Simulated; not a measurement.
# Mg7F16, r2SCAN: a self-consistent calculation at fixed positions

Program: an electronic-structure code (development build), plane waves with its own PAW datasets. The cell is a crystal's, with a point defect. It was generated, and needn't be a real material.

## Input

Lengths are in Å, energies in eV and positions fractional. Keys for the starting density, mixing and convergence are left out.

```yaml
crystal:
  lattice:
    - [4.62942755, 4.62942755, 0.0]
    - [-4.62942755, 4.62942755, 0.0]
    - [0.0, 0.0, 6.11084436]
  atoms:
    - { symbol: Mg, position: [0.0, 0.0, 0.5] }
    - { symbol: Mg, position: [0.5, 0.5, 0.0] }
    - { symbol: Mg, position: [0.5, 0.5, 0.5] }
    - { symbol: Mg, position: [0.5, 0.0, 0.25] }
    - { symbol: Mg, position: [0.5, 0.0, 0.75] }
    - { symbol: Mg, position: [0.0, 0.5, 0.25] }
    - { symbol: Mg, position: [0.0, 0.5, 0.75] }
    - { symbol: F, position: [0.305093851, 0.0, 0.0], spin: 0.1667 }
    - { symbol: F, position: [0.304, 0.0, 0.5] }
    - { symbol: F, position: [0.804, 0.5, 0.0] }
    - { symbol: F, position: [0.804, 0.5, 0.5] }
    - { symbol: F, position: [0.694906149, 0.0, 0.0], spin: 0.1667 }
    - { symbol: F, position: [0.696, 0.0, 0.5] }
    - { symbol: F, position: [0.196, 0.5, 0.0] }
    - { symbol: F, position: [0.196, 0.5, 0.5] }
    - { symbol: F, position: [0.5, 0.696, 0.25] }
    - { symbol: F, position: [0.5, 0.696, 0.75] }
    - { symbol: F, position: [0.0, 0.196703536, 0.250897367], spin: 0.1667 }
    - { symbol: F, position: [0.0, 0.196703536, 0.749102633], spin: 0.1667 }
    - { symbol: F, position: [0.5, 0.304, 0.25] }
    - { symbol: F, position: [0.5, 0.304, 0.75] }
    - { symbol: F, position: [0.0, 0.803296464, 0.250897367], spin: 0.1667 }
    - { symbol: F, position: [0.0, 0.803296464, 0.749102633], spin: 0.1667 }
kpoints:
  mp_grid: { grid: [3, 3, 3], shift: [0.5, 0.5, 0.0] }
magnetization:
  spin_polarized: true
scf:
  occupations: { method: fermi_dirac }
hamiltonian:
  pseudopotentials: { kind: paw }
  xc: r2scan
basis:
  ecutwfc: 500
total_charge: -1
```

## Result

- Free energy: -26471.0116 eV per cell, -1150.9135 eV per atom (its zero depends on the PAW datasets)
- Energy extrapolated to zero smearing: -26470.9014 eV per cell
- Valence electrons: 183
- k-points at the start of the run: 8
- Spin: collinear
- Total spin moment of the cell: about 1.0 μB

Electrons near each atom are the smooth valence density's integral over a sphere (radii in Å: Mg 1.40, F 0.96). The spheres may overlap, only waves up to 11 Å⁻¹ are summed, and the values aren't ionic charges. The spin moments are the program's own, from other spheres that don't overlap.

| Atom | Electrons | Spin moment, μB |
|---|---|---|
| Mg 1 | 9.85 | 0.00 |
| Mg 2 | 9.86 | 0.00 |
| Mg 3 | 9.87 | 0.00 |
| Mg 4 | 9.88 | 0.00 |
| Mg 5 | 9.88 | 0.00 |
| Mg 6 | 9.88 | 0.00 |
| Mg 7 | 9.88 | 0.00 |
| F 8 | 6.69 | 0.19 |
| F 9 | 6.81 | 0.00 |
| F 10 | 6.81 | 0.00 |
| F 11 | 6.81 | 0.01 |
| F 12 | 6.69 | 0.19 |
| F 13 | 6.81 | 0.00 |
| F 14 | 6.81 | 0.00 |
| F 15 | 6.81 | 0.01 |
| F 16 | 6.81 | 0.00 |
| F 17 | 6.81 | 0.00 |
| F 18 | 6.71 | 0.13 |
| F 19 | 6.71 | 0.13 |
| F 20 | 6.81 | 0.00 |
| F 21 | 6.81 | 0.00 |
| F 22 | 6.71 | 0.13 |
| F 23 | 6.71 | 0.13 |

Long-wave Fourier components of the smooth valence density, as its integral over the cell times exp(-iG·r), in electrons:

| h k l | d, Å | Re | Im |
|---|---|---|---|
| 0 1 0 | 6.547 | -8.86 | 0.00 |
| 1 0 0 | 6.547 | -8.74 | 0.00 |
| 0 0 1 | 6.111 | -8.80 | 0.00 |
| 1 1 0 | 4.629 | -8.34 | 0.00 |
| 1 -1 0 | 4.629 | -8.34 | 0.00 |
| 0 1 1 | 4.467 | -8.14 | 0.00 |
| 0 1 -1 | 4.467 | -8.14 | 0.00 |
| 1 0 1 | 4.467 | -8.29 | 0.00 |
| 1 0 -1 | 4.467 | -8.29 | 0.00 |
| 1 1 1 | 3.690 | -7.73 | 0.00 |
| 1 1 -1 | 3.690 | -7.73 | 0.00 |
| 1 -1 1 | 3.690 | -7.73 | 0.00 |
| 1 -1 -1 | 3.690 | -7.73 | 0.00 |
| 0 2 0 | 3.273 | 61.1 | 0.00 |

This state isn't known to be the ground state.
